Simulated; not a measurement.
# Se4SiZrGa2O4Cu2, r2SCAN: a self-consistent calculation at fixed positions

Program: an electronic-structure code (development build), plane waves with its own PAW datasets. The cell is a stack of two films. It was generated, and needn't be a real material.

## Input

Lengths are in Å, energies in eV and positions fractional. Keys for the starting density, mixing and convergence are left out.

```yaml
crystal:
  lattice:
    - [3.443558, -0.013165, -0.004588]
    - [0.023718, -6.18148, -0.0131]
    - [-0.016749, 0.026542, 12.404783]
  atoms:
    - { symbol: Se, position: [0.497536, 0.34204, 0.508667] }
    - { symbol: Se, position: [0.492613, 0.849404, 0.146217] }
    - { symbol: Si, position: [0.492126, 0.107032, 0.330608] }
    - { symbol: Se, position: [0.981743, 0.354613, 0.22772] }
    - { symbol: Se, position: [0.988293, 0.846519, 0.426304] }
    - { symbol: Zr, position: [0.986813, 0.094262, 0.046447] }
    - { symbol: Ga, position: [0.727242, 0.312461, 0.684136] }
    - { symbol: Ga, position: [0.242756, 0.184776, 0.869622] }
    - { symbol: O, position: [0.251599, 0.513758, 0.641644] }
    - { symbol: O, position: [0.742031, 0.3879, 0.825086] }
    - { symbol: O, position: [0.239639, 0.12128, 0.72618] }
    - { symbol: O, position: [0.757738, 0.987031, 0.909646] }
    - { symbol: Cu, position: [0.225149, 0.806427, 0.693236] }
    - { symbol: Cu, position: [0.736669, 0.687617, 0.869032] }
kpoints:
  mp_grid: { grid: [5, 3, 2], shift: [0.5, 0.0, 0.0] }
magnetization:
  spin_polarized: false
scf:
  occupations: { method: fermi_dirac }
  lower_state_search: "off"
hamiltonian:
  pseudopotentials: { kind: paw }
  xc: r2scan
basis:
  ecutwfc: 500
```

## Result

- Free energy: -49862.3580 eV per cell, -3561.5970 eV per atom (its zero depends on the PAW datasets)
- Energy extrapolated to zero smearing: -49862.2768 eV per cell
- Valence electrons: 168
- k-points at the start of the run: 16
- Spin: not polarised

Electrons near each atom are the smooth valence density's integral over a sphere (radii in Å: Se 1.40, Si 1.40, Zr 1.40, Ga 1.40, O 0.95, Cu 1.40). The spheres may overlap, only waves up to 11 Å⁻¹ are summed, and the values aren't ionic charges.

| Atom | Electrons |
|---|---|
| Se 1 | 14.92 |
| Se 2 | 15.10 |
| Si 3 | 2.97 |
| Se 4 | 14.95 |
| Se 5 | 14.78 |
| Zr 6 | 10.26 |
| Ga 7 | 12.54 |
| Ga 8 | 12.64 |
| O 9 | 5.62 |
| O 10 | 5.75 |
| O 11 | 5.76 |
| O 12 | 5.76 |
| Cu 13 | 18.48 |
| Cu 14 | 18.56 |

Long-wave Fourier components of the smooth valence density, as its integral over the cell times exp(-iG·r), in electrons:

| h k l | d, Å | Re | Im |
|---|---|---|---|
| 0 0 1 | 12.405 | 3.97 | 30.3 |
| 0 0 2 | 6.202 | -18.9 | 0.70 |
| 0 1 0 | 6.181 | 9.69 | -2.20 |
| 0 1 -1 | 5.542 | 17.0 | 10.9 |
| 0 1 1 | 5.523 | 12.0 | -3.16 |
| 0 1 -2 | 4.388 | 13.2 | -2.19 |
| 0 1 2 | 4.369 | 3.99 | 1.22 |
| 0 0 3 | 4.135 | -20.9 | -1.97 |
| 0 1 -3 | 3.444 | -8.10 | 25.3 |
| 1 0 0 | 3.443 | 5.77 | 1.91 |
| 0 1 3 | 3.430 | 26.7 | -22.0 |
| 1 0 -1 | 3.320 | -2.55 | 23.0 |
| 1 0 1 | 3.316 | 6.06 | 6.49 |
| 0 0 4 | 3.101 | -17.6 | 37.1 |

This state isn't known to be the ground state.
